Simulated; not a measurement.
# SnH2, PBE: a self-consistent calculation at fixed positions

Program: an electronic-structure code (development build), plane waves with its own PAW datasets. The system is an isolated atom, molecule or cluster in a periodic box.

## Input

Lengths are in Å, energies in eV and positions fractional. Keys for the starting density, mixing and convergence are left out.

```yaml
crystal:
  lattice:
    - [11.260976, 0.0, 0.0]
    - [0.0, 11.389119, 0.0]
    - [0.0, 0.0, 10.253775]
  atoms:
    - { symbol: Sn, position: [0.4345686, 0.444176437, 0.475527905], spin: 2.0 }
    - { symbol: H, position: [0.42763417, 0.597456115, 0.487161658] }
    - { symbol: H, position: [0.57236583, 0.402543885, 0.524472095] }
kpoints:
  mp_grid: { grid: [1, 1, 1], shift: [0.0, 0.0, 0.0] }
magnetization:
  spin_polarized: true
scf:
  occupations: { method: fermi_dirac }
hamiltonian:
  pseudopotentials: { kind: paw }
  xc: pbe
basis:
  ecutwfc: 420
```

## Result

- Free energy: -6053.4976 eV per cell, -2017.8325 eV per atom (its zero depends on the PAW datasets)
- Energy extrapolated to zero smearing: -6053.4964 eV per cell
- Valence electrons: 16
- k-points at the start of the run: 1
- Spin: collinear, with every site's spin moment under 0.01 μB

Electrons near each atom are the smooth valence density's integral over a sphere (radii in Å: Sn 1.40, H 0.66). The spheres may overlap, only waves up to 11 Å⁻¹ are summed, and the values aren't ionic charges.

| Atom | Electrons |
|---|---|
| Sn 1 | 12.28 |
| H 2 | 0.66 |
| H 3 | 0.68 |

Long-wave Fourier components of the smooth valence density, as its integral over the cell times exp(-iG·r), in electrons:

| h k l | d, Å | Re | Im |
|---|---|---|---|
| 0 1 0 | 11.389 | -14.0 | -4.57 |
| 1 0 0 | 11.261 | -13.9 | -5.32 |
| 0 0 1 | 10.254 | -15.1 | -1.96 |
| 1 1 0 | 8.008 | 11.0 | 8.68 |
| 1 -1 0 | 8.008 | 13.5 | 0.79 |
| 0 1 1 | 7.620 | 12.7 | 6.03 |
| 0 1 -1 | 7.620 | 13.8 | 2.53 |
| 1 0 1 | 7.582 | 12.1 | 6.67 |
| 1 0 -1 | 7.582 | 14.1 | 3.31 |
| 1 1 1 | 6.311 | -9.03 | -9.35 |
| 1 1 -1 | 6.311 | -11.7 | -6.99 |
| 1 -1 1 | 6.311 | -12.4 | -2.57 |
| 1 -1 -1 | 6.311 | -13.1 | 1.09 |
| 0 2 0 | 5.695 | 9.32 | 7.50 |

This state isn't known to be the ground state.
